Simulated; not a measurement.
# Ba2BWO6, r2SCAN: a self-consistent calculation at fixed positions

Program: an electronic-structure code (development build), plane waves with its own PAW datasets. The cell is a known structure type with other elements put in, at an estimated volume. It was generated, and needn't be a real material.

## Input

Lengths are in Å, energies in eV and positions fractional. Keys for the starting density, mixing and convergence are left out.

```yaml
crystal:
  lattice:
    - [0.0, 5.771129, 0.0]
    - [5.771129, 0.0, 0.0]
    - [2.885565, 2.885565, -4.083112]
  atoms:
    - { symbol: Ba, position: [0.75, 0.25, 0.5] }
    - { symbol: Ba, position: [0.25, 0.75, 0.5] }
    - { symbol: B, position: [0.0, 0.0, 0.0] }
    - { symbol: W, position: [0.5, 0.5, 0.0] }
    - { symbol: O, position: [0.2733, 0.2733, 0.4534] }
    - { symbol: O, position: [0.7267, 0.7267, 0.5466] }
    - { symbol: O, position: [0.2793, 0.26188, 0.0] }
    - { symbol: O, position: [0.26188, 0.7207, 0.0] }
    - { symbol: O, position: [0.7207, 0.73812, 0.0] }
    - { symbol: O, position: [0.73812, 0.2793, 0.0] }
kpoints:
  mp_grid: { grid: [4, 4, 5], shift: [0.5, 0.5, 0.5] }
magnetization:
  spin_polarized: false
scf:
  occupations: { method: fermi_dirac }
  lower_state_search: "off"
hamiltonian:
  pseudopotentials: { kind: paw }
  xc: r2scan
basis:
  ecutwfc: 500
```

## Result

- Free energy: -25898.8298 eV per cell, -2589.8830 eV per atom (its zero depends on the PAW datasets)
- Energy extrapolated to zero smearing: -25898.8000 eV per cell
- Valence electrons: 73
- k-points at the start of the run: 40
- Spin: not polarised

Electrons near each atom are the smooth valence density's integral over a sphere (radii in Å: Ba 1.40, B 1.15, W 1.40, O 0.95). The spheres may overlap, only waves up to 11 Å⁻¹ are summed, and the values aren't ionic charges.

| Atom | Electrons |
|---|---|
| Ba 1 | 7.37 |
| Ba 2 | 7.37 |
| B 3 | 1.85 |
| W 4 | 14.11 |
| O 5 | 5.77 |
| O 6 | 5.77 |
| O 7 | 5.75 |
| O 8 | 5.75 |
| O 9 | 5.75 |
| O 10 | 5.75 |

Long-wave Fourier components of the smooth valence density, as its integral over the cell times exp(-iG·r), in electrons:

| h k l | d, Å | Re | Im |
|---|---|---|---|
| 0 1 0 | 4.713 | -12.6 | 0.00 |
| 0 1 1 | 4.713 | -12.6 | 0.00 |
| 1 0 0 | 4.713 | -12.6 | 0.00 |
| 1 0 1 | 4.713 | -12.6 | 0.00 |
| 0 0 1 | 4.083 | 11.2 | 0.00 |
| 1 -1 0 | 4.081 | 11.0 | 0.00 |
| 1 1 1 | 4.081 | 11.0 | 0.00 |
| 1 1 0 | 2.886 | 5.92 | 0.00 |
| 1 1 2 | 2.886 | 5.92 | 0.00 |
| 1 -1 1 | 2.886 | 5.92 | 0.00 |
| 1 -1 -1 | 2.886 | 5.92 | 0.00 |
| 0 2 1 | 2.886 | 6.00 | 0.00 |
| 2 0 1 | 2.886 | 6.00 | 0.00 |
| 0 1 -1 | 2.462 | -3.55 | 0.00 |

This state isn't known to be the ground state.
